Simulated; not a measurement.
# In2Na2, r2SCAN0: a self-consistent calculation at fixed positions

Program: an electronic-structure code (development build), plane waves with its own PAW datasets. The cell is strained, with displaced atoms. It was generated, and needn't be a real material.

## Input

Lengths are in Å, energies in eV and positions fractional. Keys for the starting density, mixing and convergence are left out.

```yaml
crystal:
  lattice:
    - [-0.036761, 3.663551, 3.629272]
    - [3.63428, -0.008548, 3.601059]
    - [3.614232, 3.615289, 0.011501]
  atoms:
    - { symbol: In, position: [0.517299, 0.453301, 0.534382] }
    - { symbol: In, position: [0.776236, 0.783666, 0.740794] }
    - { symbol: Na, position: [0.056615, 0.970965, 0.048116] }
    - { symbol: Na, position: [0.293719, 0.209371, 0.248101] }
kpoints:
  mp_grid: { grid: [3, 3, 3], shift: [0, 0, 0] }
magnetization:
  spin_polarized: false
scf:
  occupations: { method: gaussian, width: 0.0109 }
hamiltonian:
  pseudopotentials: { kind: paw }
  xc: r2scan0
basis:
  ecutwfc: 500
```

## Result

The hybrid ran on the mesh above. Its free energy and density were then corrected to a 4×4×4 mesh, by adding the change that an r2SCAN run showed between the two meshes.

- Free energy: -14200.5949 eV per cell, -3550.1487 eV per atom (its zero depends on the PAW datasets)
- Valence electrons: 44
- k-points at the start of the run: 14
- Spin: not polarised

Electrons near each atom are the smooth valence density's integral over a sphere (radii in Å: In 1.40, Na 1.40). The spheres may overlap, only waves up to 11 Å⁻¹ are summed, and the values aren't ionic charges.

| Atom | Electrons |
|---|---|
| In 1 | 11.45 |
| In 2 | 11.46 |
| Na 3 | 8.33 |
| Na 4 | 8.32 |

Long-wave Fourier components of the smooth valence density, as the integral over the cell of the density times exp(-iG·r), in electrons:

| h k l | d, Å | Re | Im |
|---|---|---|---|
| 1 0 0 | 4.237 | -3.10 | 0.85 |
| 0 1 0 | 4.193 | 1.98 | 0.82 |
| 1 1 1 | 4.181 | -5.91 | -4.78 |
| 0 0 1 | 4.163 | -2.74 | 1.98 |
| 1 0 1 | 3.643 | -1.66 | -4.39 |
| 0 1 1 | 3.642 | 0.28 | -0.74 |
| 1 1 0 | 3.609 | 0.35 | 3.71 |
| 1 -1 0 | 2.596 | 23.2 | -8.58 |
| 2 1 1 | 2.578 | 22.3 | -10.2 |
| 1 0 -1 | 2.570 | 24.8 | -2.81 |
| 1 2 1 | 2.558 | 23.6 | -1.83 |
| 1 1 2 | 2.556 | 23.0 | -7.54 |
| 0 1 -1 | 2.550 | 23.2 | 5.77 |
| 2 0 1 | 2.212 | -0.37 | -2.88 |

This state isn't known to be the ground state.
